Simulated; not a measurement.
# As2Ag2Se4, r2SCAN: a self-consistent calculation at fixed positions

Program: an electronic-structure code (development build), plane waves with its own PAW datasets. The cell is a known structure type with other elements put in, then strained and with its atoms displaced. It was generated, and needn't be a real material.

## Input

Lengths are in Å, energies in eV and positions fractional. Keys for the starting density, mixing and convergence are left out.

```yaml
crystal:
  lattice:
    - [0.041832, 5.958715, 0.030823]
    - [6.066951, 0.041832, -0.087062]
    - [3.136185, 2.971316, -5.469327]
  atoms:
    - { symbol: As, position: [0.5465, 0.504394, 0.985971] }
    - { symbol: As, position: [0.216633, 0.775589, 0.510573] }
    - { symbol: Ag, position: [0.990192, 0.033817, 0.999663] }
    - { symbol: Ag, position: [0.730421, 0.220261, 0.529675] }
    - { symbol: Se, position: [0.354143, 0.428184, 0.726923] }
    - { symbol: Se, position: [0.613749, 0.083669, 0.264119] }
    - { symbol: Se, position: [0.863255, 0.887288, 0.694274] }
    - { symbol: Se, position: [0.145408, 0.646438, 0.210131] }
kpoints:
  mp_grid: { grid: [4, 4, 4], shift: [0.0, 0.5, 0.5] }
magnetization:
  spin_polarized: false
scf:
  occupations: { method: fermi_dirac }
  lower_state_search: "off"
hamiltonian:
  pseudopotentials: { kind: paw }
  xc: r2scan
basis:
  ecutwfc: 500
```

## Result

- Free energy: -46846.5185 eV per cell, -5855.8148 eV per atom (its zero depends on the PAW datasets)
- Energy extrapolated to zero smearing: -46846.4811 eV per cell
- Valence electrons: 132
- k-points at the start of the run: 32
- Spin: not polarised

Electrons near each atom are the smooth valence density's integral over a sphere (radii in Å: As 1.40, Ag 1.40, Se 1.40). The spheres may overlap, only waves up to 11 Å⁻¹ are summed, and the values aren't ionic charges.

| Atom | Electrons |
|---|---|
| As 1 | 13.89 |
| As 2 | 14.22 |
| Ag 3 | 18.20 |
| Ag 4 | 18.29 |
| Se 5 | 15.12 |
| Se 6 | 15.26 |
| Se 7 | 15.62 |
| Se 8 | 14.99 |

Long-wave Fourier components of the smooth valence density, as the integral over the cell of the density times exp(-iG·r), in electrons:

| h k l | d, Å | Re | Im |
|---|---|---|---|
| 0 0 1 | 5.439 | -4.29 | 4.50 |
| 0 1 1 | 5.365 | -3.23 | -5.42 |
| 1 0 0 | 5.250 | 3.39 | 6.01 |
| 0 1 0 | 5.232 | 9.95 | 0.50 |
| 1 0 1 | 5.202 | 1.55 | -3.31 |
| 1 1 1 | 4.280 | 0.11 | -7.39 |
| 1 -1 0 | 4.220 | -1.48 | 7.86 |
| 1 1 2 | 3.385 | 61.4 | -48.8 |
| 1 -1 -1 | 3.381 | 43.8 | -39.4 |
| 1 1 0 | 3.343 | 48.6 | 44.5 |
| 1 -1 1 | 3.290 | 34.4 | 43.4 |
| 0 1 2 | 3.154 | 11.4 | -8.09 |
| 1 0 -1 | 3.112 | 6.05 | -4.38 |
| 1 0 2 | 3.083 | 7.46 | -0.51 |

This state isn't known to be the ground state.
